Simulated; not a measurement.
# HoIn12, PBE: a self-consistent calculation at fixed positions

Program: an electronic-structure code (development build), plane waves with its own PAW datasets. The cell is a known structure type with other elements put in, then strained and with its atoms displaced. It was generated, and needn't be a real material.

## Input

Lengths are in Å, energies in eV and positions fractional. Keys for the starting density, mixing and convergence are left out.

```yaml
crystal:
  lattice:
    - [0.001344, 0.085799, 5.878386]
    - [5.095486, -5.093478, 2.863038]
    - [5.026681, 5.026016, -2.860615]
  atoms:
    - { symbol: Ho, position: [0.093392, 0.961015, 0.987527] }
    - { symbol: In, position: [0.989675, 0.357349, 0.396412] }
    - { symbol: In, position: [0.283238, 0.614778, 0.365316] }
    - { symbol: In, position: [0.985222, 0.64412, 0.644622] }
    - { symbol: In, position: [0.705543, 0.298269, 0.655678] }
    - { symbol: In, position: [0.550772, 0.761404, 0.776198] }
    - { symbol: In, position: [0.314885, 0.191187, 0.782645] }
    - { symbol: In, position: [0.519778, 0.239498, 0.248081] }
    - { symbol: In, position: [0.79306, 0.743034, 0.234752] }
    - { symbol: In, position: [0.560713, 0.974085, 0.482804] }
    - { symbol: In, position: [0.545922, 0.504988, 0.995218] }
    - { symbol: In, position: [0.01863, 0.966338, 0.507196] }
    - { symbol: In, position: [0.003294, 0.516161, 0.996164] }
kpoints:
  mp_grid: { grid: [4, 3, 3], shift: [0.0, 0.5, 0.0] }
magnetization:
  spin_polarized: false
scf:
  occupations: { method: fermi_dirac }
  lower_state_search: "off"
hamiltonian:
  pseudopotentials: { kind: paw }
  xc: pbe
basis:
  ecutwfc: 420
```

## Result

- Free energy: -78486.3296 eV per cell, -6037.4100 eV per atom (its zero depends on the PAW datasets)
- Energy extrapolated to zero smearing: -78485.9096 eV per cell
- Valence electrons: 177
- k-points at the start of the run: 19
- Spin: not polarised

Electrons near each atom are the smooth valence density's integral over a sphere (radii in Å: Ho 1.40, In 1.40). The spheres may overlap, only waves up to 11 Å⁻¹ are summed, and the values aren't ionic charges.

| Atom | Electrons |
|---|---|
| Ho 1 | 18.87 |
| In 2 | 11.54 |
| In 3 | 11.65 |
| In 4 | 11.64 |
| In 5 | 11.54 |
| In 6 | 11.62 |
| In 7 | 11.50 |
| In 8 | 11.56 |
| In 9 | 11.79 |
| In 10 | 11.69 |
| In 11 | 11.61 |
| In 12 | 11.72 |
| In 13 | 11.70 |

Long-wave Fourier components of the smooth valence density, as its integral over the cell times exp(-iG·r), in electrons:

| h k l | d, Å | Re | Im |
|---|---|---|---|
| 0 1 0 | 7.233 | -3.22 | 7.90 |
| 0 0 1 | 7.138 | -5.96 | 4.11 |
| 1 0 0 | 5.159 | 9.76 | 2.27 |
| 0 1 -1 | 5.101 | -8.43 | -1.72 |
| 1 1 0 | 5.084 | -2.19 | 3.91 |
| 1 0 -1 | 5.080 | -2.14 | -7.47 |
| 0 1 1 | 5.061 | -6.52 | 11.3 |
| 1 1 -1 | 5.028 | -6.62 | -12.7 |
| 1 -1 0 | 3.659 | 3.53 | -19.6 |
| 1 0 1 | 3.635 | 2.57 | -10.7 |
| 1 -1 -1 | 3.624 | 18.6 | -19.7 |
| 0 2 0 | 3.617 | 4.33 | 1.02 |
| 1 1 1 | 3.602 | 22.3 | -13.0 |
| 1 2 0 | 3.580 | 11.8 | -9.19 |

This state isn't known to be the ground state.
